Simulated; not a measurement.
# K2IrBr6, r2SCAN: a self-consistent calculation at fixed positions

Program: an electronic-structure code (development build), plane waves with its own PAW datasets. The cell is a known structure type with other elements put in, then strained and with its atoms displaced. It was generated, and needn't be a real material.

## Input

Lengths are in Å, energies in eV and positions fractional. Keys for the starting density, mixing and convergence are left out.

```yaml
crystal:
  lattice:
    - [0.053782, 5.158464, 5.252425]
    - [5.229093, 0.009417, 5.29679]
    - [5.1994, 5.173136, 0.03911]
  atoms:
    - { symbol: K, position: [0.247089, 0.277568, 0.241369] }
    - { symbol: K, position: [0.744705, 0.777392, 0.735859] }
    - { symbol: Ir, position: [0.023857, 0.990325, 0.012883] }
    - { symbol: Br, position: [0.734514, 0.276775, 0.226894] }
    - { symbol: Br, position: [0.294371, 0.766527, 0.228503] }
    - { symbol: Br, position: [0.255224, 0.771563, 0.748661] }
    - { symbol: Br, position: [0.729565, 0.232799, 0.780841] }
    - { symbol: Br, position: [0.239182, 0.248647, 0.763132] }
    - { symbol: Br, position: [0.746854, 0.752889, 0.232109] }
kpoints:
  mp_grid: { grid: [3, 3, 3], shift: [0.5, 0.5, 0.0] }
magnetization:
  spin_polarized: false
scf:
  occupations: { method: cold, width: 0.0736 }
  lower_state_search: "off"
hamiltonian:
  pseudopotentials: { kind: paw }
  xc: r2scan
basis:
  ecutwfc: 500
```

## Result

- Free energy: -31799.6758 eV per cell, -3533.2973 eV per atom (its zero depends on the PAW datasets)
- Energy extrapolated to zero smearing: -31799.6787 eV per cell
- Valence electrons: 77
- k-points at the start of the run: 14
- Spin: not polarised

Electrons near each atom are the smooth valence density's integral over a sphere (radii in Å: K 1.40, Ir 1.40, Br 1.40). The spheres may overlap, only waves up to 11 Å⁻¹ are summed, and the values aren't ionic charges.

| Atom | Electrons |
|---|---|
| K 1 | 7.78 |
| K 2 | 7.78 |
| Ir 3 | 15.64 |
| Br 4 | 6.04 |
| Br 5 | 6.06 |
| Br 6 | 6.07 |
| Br 7 | 6.03 |
| Br 8 | 6.09 |
| Br 9 | 6.03 |

Long-wave Fourier components of the smooth valence density, as its integral over the cell times exp(-iG·r), in electrons:

| h k l | d, Å | Re | Im |
|---|---|---|---|
| 1 1 1 | 6.044 | 13.8 | -2.33 |
| 0 1 0 | 6.029 | 15.7 | 0.85 |
| 0 0 1 | 5.985 | 18.0 | -1.14 |
| 1 0 0 | 5.962 | 11.6 | -1.89 |
| 1 1 0 | 5.255 | 9.77 | -1.56 |
| 0 1 1 | 5.187 | 10.3 | 1.76 |
| 1 0 1 | 5.161 | 9.78 | -1.75 |
| 1 2 1 | 3.721 | 15.0 | -3.81 |
| 0 1 -1 | 3.684 | 15.1 | -3.01 |
| 2 1 1 | 3.680 | 15.2 | -3.84 |
| 1 1 2 | 3.667 | 15.1 | -1.67 |
| 1 0 -1 | 3.662 | 14.9 | -1.54 |
| 1 -1 0 | 3.650 | 15.0 | -0.61 |
| 2 2 1 | 3.174 | 8.18 | -2.30 |

This state isn't known to be the ground state.
